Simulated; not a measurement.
# W2Cr2O8, PBE +U: a self-consistent calculation at fixed positions

Program: an electronic-structure code (development build), plane waves with its own PAW datasets. The cell is a known structure type with other elements put in, at an estimated volume. It was generated, and needn't be a real material.

## Input

Lengths are in Å, energies in eV and positions fractional. Keys for the starting density, mixing and convergence are left out.

```yaml
crystal:
  lattice:
    - [4.6983707, 0.0, 0.0]
    - [0.72943528, 5.78222882, 0.0]
    - [-0.21004909, -0.12524294, 4.86787278]
  atoms:
    - { symbol: W, position: [0.02117, 0.17347, 0.25421], spin: 1.0 }
    - { symbol: W, position: [0.97883, 0.82653, 0.74579], spin: -1.0 }
    - { symbol: Cr, position: [0.4953, 0.6601, 0.2453], spin: 3.0 }
    - { symbol: Cr, position: [0.5047, 0.3399, 0.7547], spin: -3.0 }
    - { symbol: O, position: [0.249, 0.3519, 0.4239] }
    - { symbol: O, position: [0.751, 0.6481, 0.5761] }
    - { symbol: O, position: [0.2162, 0.8811, 0.4276] }
    - { symbol: O, position: [0.7838, 0.1189, 0.5724] }
    - { symbol: O, position: [0.7362, 0.3801, 0.097] }
    - { symbol: O, position: [0.2638, 0.6199, 0.903] }
    - { symbol: O, position: [0.779, 0.9073, 0.0502] }
    - { symbol: O, position: [0.221, 0.0927, 0.9498] }
kpoints:
  mp_grid: { grid: [4, 3, 4], shift: [0.5, 0.0, 0.0] }
magnetization:
  spin_polarized: true
scf:
  occupations: { method: fermi_dirac, width: 0.0122 }
hamiltonian:
  pseudopotentials: { kind: paw }
  xc: pbe
  hubbard:
    projectors: all-electron-ortho-atomic
    sites:
      - { species: Cr, l: d, u_eff: 4.08 }
      - { species: W, l: d, u_eff: 3.46 }
basis:
  ecutwfc: 420
```

## Result

- Free energy: -32056.3344 eV per cell, -2671.3612 eV per atom (its zero depends on the PAW datasets)
- Energy extrapolated to zero smearing: -32056.3344 eV per cell
- Valence electrons: 104
- k-points at the start of the run: 24
- Spin: collinear
- Total spin moment of the cell: about 0.0 μB

Electrons near each atom are the smooth valence density's integral over a sphere (radii in Å: W 1.40, Cr 1.40, O 0.95). The spheres may overlap, only waves up to 11 Å⁻¹ are summed, and the values aren't ionic charges. The spin moments are the program's own, from other spheres that don't overlap.

| Atom | Electrons | Spin moment, μB |
|---|---|---|
| W 1 | 13.74 | -0.02 |
| W 2 | 13.74 | 0.02 |
| Cr 3 | 13.71 | 2.95 |
| Cr 4 | 13.71 | -2.95 |
| O 5 | 5.87 | 0.02 |
| O 6 | 5.87 | -0.02 |
| O 7 | 5.85 | -0.01 |
| O 8 | 5.85 | 0.01 |
| O 9 | 5.86 | 0.00 |
| O 10 | 5.86 | 0.00 |
| O 11 | 5.81 | -0.01 |
| O 12 | 5.81 | 0.01 |

Long-wave Fourier components of the smooth valence density, as its integral over the cell times exp(-iG·r), in electrons:

| h k l | d, Å | Re | Im |
|---|---|---|---|
| 0 1 0 | 5.780 | 0.03 | 0.00 |
| 1 0 0 | 4.658 | 0.38 | 0.00 |
| 1 1 0 | 3.869 | 21.8 | 0.00 |
| 0 1 -1 | 3.772 | 0.71 | 0.00 |
| 0 1 1 | 3.677 | -0.38 | 0.00 |
| 1 0 -1 | 3.434 | 1.01 | 0.00 |
| 1 -1 0 | 3.425 | 23.0 | 0.00 |
| 1 0 1 | 3.301 | -4.69 | 0.00 |
| 1 1 -1 | 3.105 | 32.5 | 0.00 |
| 1 1 1 | 2.958 | -27.0 | 0.00 |
| 0 2 0 | 2.890 | -13.5 | 0.00 |
| 1 -1 -1 | 2.820 | -24.2 | 0.00 |
| 1 -1 1 | 2.783 | 22.4 | 0.00 |
| 1 2 0 | 2.605 | -0.50 | 0.00 |

This state isn't known to be the ground state.
